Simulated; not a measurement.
# Ge5HfFe5, a composed functional: a self-consistent calculation at fixed positions

Program: an electronic-structure code (development build), plane waves with its own PAW datasets. The system is an isolated atom, molecule or cluster in a periodic box.

## Input

Lengths are in Å, energies in eV and positions fractional. Keys for the starting density, mixing and convergence are left out.

```yaml
crystal:
  lattice:
    - [14.069703, 0.0, 0.0]
    - [0.0, 12.664775, 0.0]
    - [0.0, 0.0, 13.442051]
  atoms:
    - { symbol: Ge, position: [0.514645485, 0.427870813, 0.515624557] }
    - { symbol: Hf, position: [0.580937233, 0.557099545, 0.661628033] }
    - { symbol: Ge, position: [0.400656758, 0.66546102, 0.670345747] }
    - { symbol: Fe, position: [0.369547741, 0.482069894, 0.62681204], spin: 4 }
    - { symbol: Ge, position: [0.301133646, 0.476718708, 0.452374262] }
    - { symbol: Fe, position: [0.425228868, 0.608351996, 0.496621699], spin: 4 }
    - { symbol: Fe, position: [0.589848517, 0.59400839, 0.42857216], spin: 4 }
    - { symbol: Fe, position: [0.698866354, 0.446947928, 0.487917211], spin: 4 }
    - { symbol: Fe, position: [0.476483444, 0.33453898, 0.684805474], spin: 4 }
    - { symbol: Ge, position: [0.63438141, 0.443498066, 0.315194526] }
    - { symbol: Ge, position: [0.450016445, 0.552768844, 0.321285802] }
kpoints:
  mp_grid: { grid: [1, 1, 1], shift: [0.0, 0.0, 0.0] }
magnetization:
  spin_polarized: true
scf:
  occupations: { method: fermi_dirac, width: 0.0133 }
hamiltonian:
  pseudopotentials: { kind: paw }
  xc: { exchange: b88, correlation: lyp }
basis:
  ecutwfc: 420
```

## Result

- Free energy: -59699.0974 eV per cell, -5427.1907 eV per atom (its zero depends on the PAW datasets)
- Energy extrapolated to zero smearing: -59699.0973 eV per cell
- Valence electrons: 176
- k-points at the start of the run: 1
- Spin: collinear
- Total spin moment of the cell: about 12.0 μB

Electrons near each atom are the smooth valence density's integral over a sphere (radii in Å: Ge 1.40, Hf 1.40, Fe 1.40). The spheres may overlap, only waves up to 11 Å⁻¹ are summed, and the values aren't ionic charges. The spin moments are the program's own, from other spheres that don't overlap.

| Atom | Electrons | Spin moment, μB |
|---|---|---|
| Ge 1 | 12.97 | -0.03 |
| Hf 2 | 23.75 | -0.19 |
| Ge 3 | 12.78 | -0.12 |
| Fe 4 | 15.46 | 2.44 |
| Ge 5 | 12.64 | -0.13 |
| Fe 6 | 15.63 | 2.31 |
| Fe 7 | 15.44 | 2.64 |
| Fe 8 | 15.18 | 2.76 |
| Fe 9 | 15.03 | 2.96 |
| Ge 10 | 12.65 | -0.18 |
| Ge 11 | 12.72 | -0.09 |

Long-wave Fourier components of the smooth valence density, as its integral over the cell times exp(-iG·r), in electrons:

| h k l | d, Å | Re | Im |
|---|---|---|---|
| 1 0 0 | 14.070 | -132 | 0.81 |
| 0 0 1 | 13.442 | -121 | 23.1 |
| 0 1 0 | 12.665 | -145 | 10.6 |
| 1 0 1 | 9.719 | 99.7 | -23.5 |
| 1 0 -1 | 9.719 | 73.7 | 23.3 |
| 1 1 0 | 9.413 | 114 | -15.6 |
| 1 -1 0 | 9.413 | 98.8 | 7.46 |
| 0 1 1 | 9.218 | 101 | -19.4 |
| 0 1 -1 | 9.218 | 103 | 2.72 |
| 1 1 1 | 7.710 | -87.1 | 21.3 |
| 1 1 -1 | 7.710 | -65.7 | 1.40 |
| 1 -1 1 | 7.710 | -71.9 | 6.35 |
| 1 -1 -1 | 7.710 | -61.0 | -23.4 |
| 2 0 0 | 7.035 | 44.5 | 1.22 |

This state isn't known to be the ground state.
